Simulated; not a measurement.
# Cl6Sb2, PBE0: a self-consistent calculation at fixed positions

Program: an electronic-structure code (development build), plane waves with its own PAW datasets. The cell is a known structure type with other elements put in, at an estimated volume. It was generated, and needn't be a real material.

## Input

Lengths are in Å, energies in eV and positions fractional. Keys for the starting density, mixing and convergence are left out.

```yaml
crystal:
  lattice:
    - [7.553721, 0.0, 0.0]
    - [-3.776861, 6.541715, 0.0]
    - [0.0, 0.0, 4.279032]
  atoms:
    - { symbol: Cl, position: [0.38506, 0.29878, 0.25] }
    - { symbol: Cl, position: [0.08628, 0.38506, 0.75] }
    - { symbol: Cl, position: [0.70122, 0.08628, 0.25] }
    - { symbol: Cl, position: [0.61494, 0.70122, 0.75] }
    - { symbol: Cl, position: [0.91372, 0.61494, 0.25] }
    - { symbol: Cl, position: [0.29878, 0.91372, 0.75] }
    - { symbol: Sb, position: [0.3333, 0.6667, 0.25] }
    - { symbol: Sb, position: [0.6666, 0.3333, 0.75] }
kpoints:
  mp_grid: { grid: [2, 2, 3], shift: [0, 0, 0] }
magnetization:
  spin_polarized: false
scf:
  occupations: { method: gaussian, width: 0.2166 }
hamiltonian:
  pseudopotentials: { kind: paw }
  xc: pbe0
basis:
  ecutwfc: 420
```

## Result

The hybrid ran on the mesh above. Its free energy and density were then corrected to a 3×3×4 mesh, by adding the change that a PBE run showed between the two meshes.

- Free energy: -19462.8328 eV per cell, -2432.8541 eV per atom (its zero depends on the PAW datasets)
- Valence electrons: 72
- k-points at the start of the run: 8
- Spin: not polarised

Electrons near each atom are the smooth valence density's integral over a sphere (radii in Å: Cl 1.28, Sb 1.40). The spheres may overlap, only waves up to 11 Å⁻¹ are summed, and the values aren't ionic charges.

| Atom | Electrons |
|---|---|
| Cl 1 | 6.16 |
| Cl 2 | 6.15 |
| Cl 3 | 6.15 |
| Cl 4 | 6.16 |
| Cl 5 | 6.15 |
| Cl 6 | 6.15 |
| Sb 7 | 12.45 |
| Sb 8 | 12.45 |

Long-wave Fourier components of the smooth valence density, as the integral over the cell of the density times exp(-iG·r), in electrons:

| h k l | d, Å | Re | Im |
|---|---|---|---|
| 0 1 0 | 6.542 | -15.1 | 0.00 |
| 1 -1 0 | 6.542 | -15.1 | 0.00 |
| 1 0 0 | 6.542 | -15.1 | 0.00 |
| 1 -2 0 | 3.777 | 9.84 | 0.01 |
| 1 1 0 | 3.777 | 9.84 | 0.01 |
| 2 -1 0 | 3.777 | 9.84 | 0.01 |
| 0 1 1 | 3.581 | 9.91 | 0.00 |
| 0 1 -1 | 3.581 | -9.91 | 0.00 |
| 1 -1 1 | 3.581 | 9.92 | 0.01 |
| 1 -1 -1 | 3.581 | -9.92 | -0.01 |
| 1 0 1 | 3.581 | -9.92 | -0.01 |
| 1 0 -1 | 3.581 | 9.92 | 0.01 |
| 0 2 0 | 3.271 | -10.8 | 0.00 |
| 2 -2 0 | 3.271 | -10.8 | -0.01 |

This state isn't known to be the ground state.
